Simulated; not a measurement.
# MnRb2Cl6, r2SCAN: a self-consistent calculation at fixed positions

Program: an electronic-structure code (development build), plane waves with its own PAW datasets. The cell is a known structure type with other elements put in, at an estimated volume. It was generated, and needn't be a real material.

## Input

Lengths are in Å, energies in eV and positions fractional. Keys for the starting density, mixing and convergence are left out.

```yaml
crystal:
  lattice:
    - [0.0, 5.05952202, 5.05952202]
    - [5.05952202, 0.0, 5.05952202]
    - [5.05952202, 5.05952202, 0.0]
  atoms:
    - { symbol: Mn, position: [0.0, 0.0, 0.0], spin: 3.0 }
    - { symbol: Rb, position: [0.25, 0.25, 0.25] }
    - { symbol: Rb, position: [0.75, 0.75, 0.75] }
    - { symbol: Cl, position: [0.778235569, 0.221764431, 0.221764431] }
    - { symbol: Cl, position: [0.221764431, 0.778235569, 0.778235569] }
    - { symbol: Cl, position: [0.221764431, 0.778235569, 0.221764431] }
    - { symbol: Cl, position: [0.778235569, 0.221764431, 0.778235569] }
    - { symbol: Cl, position: [0.221764431, 0.221764431, 0.778235569] }
    - { symbol: Cl, position: [0.778235569, 0.778235569, 0.221764431] }
kpoints:
  mp_grid: { grid: [3, 3, 3], shift: [0.0, 0.0, 0.0] }
magnetization:
  spin_polarized: true
scf:
  occupations: { method: fermi_dirac, width: 0.0281 }
hamiltonian:
  pseudopotentials: { kind: paw }
  xc: r2scan
basis:
  ecutwfc: 500
```

## Result

- Free energy: -16976.6909 eV per cell, -1886.2990 eV per atom (its zero depends on the PAW datasets)
- Energy extrapolated to zero smearing: -16976.6909 eV per cell
- Valence electrons: 75
- k-points at the start of the run: 4
- Spin: collinear
- Total spin moment of the cell: about 3.0 μB

Electrons near each atom are the smooth valence density's integral over a sphere (radii in Å: Mn 1.40, Rb 1.40, Cl 1.28). The spheres may overlap, only waves up to 11 Å⁻¹ are summed, and the values aren't ionic charges. The spin moments are the program's own, from other spheres that don't overlap.

| Atom | Electrons | Spin moment, μB |
|---|---|---|
| Mn 1 | 14.86 | 2.83 |
| Rb 2 | 7.44 | 0.00 |
| Rb 3 | 7.44 | 0.00 |
| Cl 4 | 6.25 | -0.01 |
| Cl 5 | 6.25 | -0.01 |
| Cl 6 | 6.25 | -0.01 |
| Cl 7 | 6.25 | -0.01 |
| Cl 8 | 6.25 | -0.01 |
| Cl 9 | 6.25 | -0.01 |

Long-wave Fourier components of the smooth valence density, as its integral over the cell times exp(-iG·r), in electrons:

| h k l | d, Å | Re | Im |
|---|---|---|---|
| 0 1 0 | 5.842 | 19.4 | 0.00 |
| 1 0 0 | 5.842 | 19.4 | 0.00 |
| 1 1 1 | 5.842 | 19.4 | 0.00 |
| 0 0 1 | 5.842 | 19.4 | 0.00 |
| 0 1 1 | 5.059 | 11.4 | 0.00 |
| 1 0 1 | 5.059 | 11.4 | 0.00 |
| 1 1 0 | 5.059 | 11.4 | 0.00 |
| 1 2 1 | 3.578 | 13.6 | 0.00 |
| 2 1 1 | 3.578 | 13.6 | 0.00 |
| 0 1 -1 | 3.578 | 13.6 | 0.00 |
| 1 0 -1 | 3.578 | 13.6 | 0.00 |
| 1 1 2 | 3.578 | 13.6 | 0.00 |
| 1 -1 0 | 3.578 | 13.6 | 0.00 |
| 0 1 2 | 3.051 | 9.12 | 0.00 |

This state isn't known to be the ground state.
